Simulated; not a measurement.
# Ni2Ti2O6, PBEsol: a self-consistent calculation at fixed positions

Program: an electronic-structure code (development build), plane waves with its own PAW datasets. The cell matches entry 1010026 of the Crystallography Open Database, at 1.018 times its volume per atom.

## Input

Lengths are in Å, energies in eV and positions fractional. Keys for the starting density, mixing and convergence are left out.

```yaml
crystal:
  lattice:
    - [2.347924, -1.636108, -4.189719]
    - [0.0, 2.861738, -4.189719]
    - [3.134237, 1.636108, 4.189719]
  atoms:
    - { symbol: Ni, position: [0.353, 0.353, 0.059] }
    - { symbol: Ni, position: [0.647, 0.647, 0.941] }
    - { symbol: Ti, position: [0.142, 0.142, 0.426] }
    - { symbol: Ti, position: [0.858, 0.858, 0.574] }
    - { symbol: O, position: [0.555, 0.945, 0.75] }
    - { symbol: O, position: [0.25, 0.555, 0.75] }
    - { symbol: O, position: [0.945, 0.25, 0.75] }
    - { symbol: O, position: [0.445, 0.055, 0.25] }
    - { symbol: O, position: [0.75, 0.445, 0.25] }
    - { symbol: O, position: [0.055, 0.75, 0.25] }
kpoints:
  mp_grid: { grid: [4, 4, 4], shift: [0.0, 0.0, 0.5] }
magnetization:
  spin_polarized: false
scf:
  occupations: { method: gaussian, width: 0.0286 }
  lower_state_search: "off"
hamiltonian:
  pseudopotentials: { kind: paw }
  xc: pbesol
basis:
  ecutwfc: 420
```

## Result

- Free energy: -19927.2203 eV per cell, -1992.7220 eV per atom (its zero depends on the PAW datasets)
- Energy extrapolated to zero smearing: -19927.2181 eV per cell
- Valence electrons: 96
- k-points at the start of the run: 12
- Spin: not polarised

Electrons near each atom are the smooth valence density's integral over a sphere (radii in Å: Ni 1.38, Ti 1.40, O 0.95). The spheres may overlap, only waves up to 11 Å⁻¹ are summed, and the values aren't ionic charges.

| Atom | Electrons |
|---|---|
| Ni 1 | 17.90 |
| Ni 2 | 17.90 |
| Ti 3 | 11.58 |
| Ti 4 | 11.58 |
| O 5 | 5.66 |
| O 6 | 5.66 |
| O 7 | 5.66 |
| O 8 | 5.66 |
| O 9 | 5.66 |
| O 10 | 5.66 |

Long-wave Fourier components of the smooth valence density, as its integral over the cell times exp(-iG·r), in electrons:

| h k l | d, Å | Re | Im |
|---|---|---|---|
| 0 0 1 | 4.634 | 12.6 | 0.00 |
| 1 1 -1 | 4.190 | -7.29 | 0.00 |
| 0 1 0 | 4.190 | -7.29 | 0.00 |
| 1 0 0 | 4.190 | -7.29 | 0.00 |
| 1 1 0 | 3.714 | -14.7 | 0.00 |
| 0 1 -1 | 3.714 | -14.7 | 0.00 |
| 1 0 -1 | 3.714 | -14.7 | 0.00 |
| 1 1 -2 | 2.726 | -31.3 | 0.00 |
| 0 1 1 | 2.726 | -31.3 | 0.00 |
| 1 0 1 | 2.726 | -31.3 | 0.00 |
| 1 2 -1 | 2.537 | 25.8 | 0.00 |
| 1 -1 0 | 2.537 | 25.8 | 0.00 |
| 2 1 -1 | 2.537 | 25.8 | 0.00 |
| 0 1 -2 | 2.349 | -0.69 | 0.00 |

This state isn't known to be the ground state.
